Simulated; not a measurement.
# Ni4Ti2Ga2, r2SCAN: a self-consistent calculation at fixed positions

Program: an electronic-structure code (development build), plane waves with its own PAW datasets. The cell is strained, with displaced atoms. It was generated, and needn't be a real material.

## Input

Lengths are in Å, energies in eV and positions fractional. Keys for the starting density, mixing and convergence are left out.

```yaml
crystal:
  lattice:
    - [-3.026394, -0.071609, 3.012422]
    - [2.919208, 0.060095, 2.905237]
    - [0.131704, 5.752831, -0.011515]
  atoms:
    - { symbol: Ni, position: [0.999899, 0.53662, 0.219753] }
    - { symbol: Ni, position: [0.525711, 0.014981, 0.722804] }
    - { symbol: Ni, position: [0.011242, 0.471482, 0.744669] }
    - { symbol: Ni, position: [0.507385, 0.047461, 0.248071] }
    - { symbol: Ti, position: [0.006163, 0.997968, 0.486202] }
    - { symbol: Ti, position: [0.518714, 0.513367, 0.010648] }
    - { symbol: Ga, position: [0.987721, 0.00265, 0.98656] }
    - { symbol: Ga, position: [0.489256, 0.486661, 0.473248] }
kpoints:
  mp_grid: { grid: [4, 5, 3], shift: [0.0, 0.5, 0.0] }
magnetization:
  spin_polarized: false
scf:
  occupations: { method: fermi_dirac }
  lower_state_search: "off"
hamiltonian:
  pseudopotentials: { kind: paw }
  xc: r2scan
basis:
  ecutwfc: 500
```

## Result

- Free energy: -35974.2931 eV per cell, -4496.7866 eV per atom (its zero depends on the PAW datasets)
- Energy extrapolated to zero smearing: -35974.2105 eV per cell
- Valence electrons: 122
- k-points at the start of the run: 31
- Spin: not polarised

Electrons near each atom are the smooth valence density's integral over a sphere (radii in Å: Ni 1.38, Ti 1.40, Ga 1.40). The spheres may overlap, only waves up to 11 Å⁻¹ are summed, and the values aren't ionic charges.

| Atom | Electrons |
|---|---|
| Ni 1 | 18.06 |
| Ni 2 | 17.89 |
| Ni 3 | 17.89 |
| Ni 4 | 18.07 |
| Ti 5 | 11.10 |
| Ti 6 | 11.17 |
| Ga 7 | 12.51 |
| Ga 8 | 12.54 |

Long-wave Fourier components of the smooth valence density, as the integral over the cell of the density times exp(-iG·r), in electrons:

| h k l | d, Å | Re | Im |
|---|---|---|---|
| 0 0 1 | 5.748 | 0.10 | -2.48 |
| 1 0 0 | 4.268 | 0.23 | 2.97 |
| 0 1 0 | 4.117 | -0.03 | -5.42 |
| 1 0 -1 | 3.485 | 8.62 | -0.60 |
| 0 1 1 | 3.394 | 1.72 | 4.37 |
| 1 0 1 | 3.372 | 7.16 | 5.16 |
| 0 1 -1 | 3.302 | -3.85 | -0.17 |
| 1 -1 0 | 2.969 | -20.6 | -2.16 |
| 1 1 0 | 2.957 | -20.4 | 9.97 |
| 0 0 2 | 2.874 | -20.7 | -6.00 |
| 1 -1 -1 | 2.688 | 10.5 | 2.27 |
| 1 1 -1 | 2.633 | -5.38 | 0.55 |
| 1 1 1 | 2.627 | 5.54 | -4.08 |
| 1 -1 1 | 2.591 | -9.99 | -1.86 |

This state isn't known to be the ground state. Spin polarisation was switched off, and a magnetic state may lie much lower.
